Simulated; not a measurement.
# B2Br6, r2SCAN: a self-consistent calculation at fixed positions

Program: an electronic-structure code (development build), plane waves with its own PAW datasets. The cell is a crystal's, with a point defect. It was generated, and needn't be a real material.

## Input

Lengths are in Å, energies in eV and positions fractional. Keys for the starting density, mixing and convergence are left out.

```yaml
crystal:
  lattice:
    - [6.499063, -0.000772, 0.001957]
    - [-3.2502, 5.639044, 0.001526]
    - [0.002105, 0.00311, 6.992598]
  atoms:
    - { symbol: B, position: [0.37914, 0.643433, 0.236976] }
    - { symbol: Br, position: [0.675363, 0.307001, 0.746682] }
    - { symbol: Br, position: [0.276398, 0.008268, 0.22054] }
    - { symbol: Br, position: [0.299185, 0.297287, 0.698432] }
    - { symbol: Br, position: [0.019487, 0.31843, 0.25098] }
    - { symbol: B, position: [0.710753, 0.012484, 0.779221] }
    - { symbol: Br, position: [0.64489, 0.646021, 0.233638] }
    - { symbol: Br, position: [0.009056, 0.687154, 0.727125] }
kpoints:
  mp_grid: { grid: [3, 3, 3], shift: [0.5, 0.0, 0.5] }
magnetization:
  spin_polarized: false
scf:
  occupations: { method: methfessel_paxton, width: 0.2569 }
  lower_state_search: "off"
hamiltonian:
  pseudopotentials: { kind: paw }
  xc: r2scan
basis:
  ecutwfc: 500
```

## Result

- Free energy: -17063.7091 eV per cell, -2132.9636 eV per atom (its zero depends on the PAW datasets)
- Energy extrapolated to zero smearing: -17063.7190 eV per cell
- Valence electrons: 48
- k-points at the start of the run: 14
- Spin: not polarised

Electrons near each atom are the smooth valence density's integral over a sphere (radii in Å: B 1.15, Br 1.40). The spheres may overlap, only waves up to 11 Å⁻¹ are summed, and the values aren't ionic charges.

| Atom | Electrons |
|---|---|
| B 1 | 2.61 |
| Br 2 | 6.23 |
| Br 3 | 5.91 |
| Br 4 | 6.03 |
| Br 5 | 5.97 |
| B 6 | 2.10 |
| Br 7 | 6.30 |
| Br 8 | 6.02 |

Long-wave Fourier components of the smooth valence density, as its integral over the cell times exp(-iG·r), in electrons:

| h k l | d, Å | Re | Im |
|---|---|---|---|
| 0 0 1 | 6.993 | -0.53 | -0.29 |
| 0 1 0 | 5.639 | -4.66 | -4.54 |
| 1 -1 0 | 5.631 | 1.75 | -4.79 |
| 1 0 0 | 5.630 | 0.50 | -2.18 |
| 0 1 1 | 4.391 | 6.34 | -0.22 |
| 1 0 1 | 4.388 | -4.96 | 2.17 |
| 0 1 -1 | 4.388 | -3.19 | 2.93 |
| 1 -1 1 | 4.386 | 6.33 | -3.14 |
| 1 -1 -1 | 4.386 | -8.08 | 3.73 |
| 1 0 -1 | 4.383 | 3.30 | 0.05 |
| 0 0 2 | 3.496 | -22.9 | -4.93 |
| 1 -2 0 | 3.254 | -3.92 | -3.33 |
| 1 1 0 | 3.254 | -2.92 | -2.56 |
| 2 -1 0 | 3.249 | -5.60 | -1.78 |

This state isn't known to be the ground state.
